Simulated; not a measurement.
# O6Ge2Cu2, PBE: a self-consistent calculation at fixed positions

Program: an electronic-structure code (development build), plane waves with its own PAW datasets. The cell is a slab in vacuum. It was generated, and needn't be a real material.

## Input

Lengths are in Å, energies in eV and positions fractional. Keys for the starting density, mixing and convergence are left out.

```yaml
crystal:
  lattice:
    - [8.409459, 0.0, 0.0]
    - [0.002039, -4.768719, 0.0]
    - [0.0, 0.0, 10.778067]
  atoms:
    - { symbol: O, position: [0.083761, 0.258889, 0.079447] }
    - { symbol: O, position: [0.90863, 0.737616, 0.07386] }
    - { symbol: O, position: [0.410296, 0.291311, 0.071668] }
    - { symbol: O, position: [0.596989, 0.71642, 0.060583] }
    - { symbol: Ge, position: [0.235181, 0.084106, 0.057979] }
    - { symbol: Ge, position: [0.743898, 0.927226, 0.062099] }
    - { symbol: O, position: [0.257632, 0.862069, 0.192935] }
    - { symbol: O, position: [0.737847, 0.124669, 0.19971] }
    - { symbol: Cu, position: [0.989546, 0.491932, 0.197072] }
    - { symbol: Cu, position: [0.510798, 0.492337, 0.197173] }
kpoints:
  mp_grid: { grid: [2, 4, 1], shift: [0.0, 0.0, 0.0] }
magnetization:
  spin_polarized: false
scf:
  occupations: { method: fermi_dirac }
  lower_state_search: "off"
hamiltonian:
  pseudopotentials: { kind: paw }
  xc: pbe
basis:
  ecutwfc: 420
```

## Result

- Free energy: -25230.1117 eV per cell, -2523.0112 eV per atom (its zero depends on the PAW datasets)
- Energy extrapolated to zero smearing: -25229.8932 eV per cell
- Valence electrons: 102
- k-points at the start of the run: 6
- Spin: not polarised

Electrons near each atom are the smooth valence density's integral over a sphere (radii in Å: O 0.95, Ge 1.40, Cu 1.40). The spheres may overlap, only waves up to 11 Å⁻¹ are summed, and the values aren't ionic charges.

| Atom | Electrons |
|---|---|
| O 1 | 5.89 |
| O 2 | 5.73 |
| O 3 | 5.61 |
| O 4 | 5.79 |
| Ge 5 | 14.92 |
| Ge 6 | 15.21 |
| O 7 | 5.48 |
| O 8 | 5.54 |
| Cu 9 | 18.45 |
| Cu 10 | 18.35 |

Long-wave Fourier components of the smooth valence density, as the integral over the cell of the density times exp(-iG·r), in electrons:

| h k l | d, Å | Re | Im |
|---|---|---|---|
| 0 0 1 | 10.778 | 62.3 | -66.2 |
| 1 0 0 | 8.409 | 0.18 | 2.91 |
| 1 0 1 | 6.630 | 2.83 | 0.77 |
| 1 0 -1 | 6.630 | -2.16 | 1.26 |
| 0 0 2 | 5.389 | -4.32 | -62.1 |
| 0 1 0 | 4.769 | -8.95 | -1.97 |
| 1 0 2 | 4.537 | 1.61 | -2.61 |
| 1 0 -2 | 4.537 | -1.18 | -0.68 |
| 0 1 1 | 4.361 | 4.90 | 17.2 |
| 0 1 -1 | 4.361 | 8.75 | -18.5 |
| 2 0 0 | 4.205 | 8.77 | -3.19 |
| 1 1 0 | 4.149 | -12.1 | -2.13 |
| 1 -1 0 | 4.147 | 15.1 | -0.69 |
| 2 0 1 | 3.917 | -5.98 | -18.6 |

This state isn't known to be the ground state.
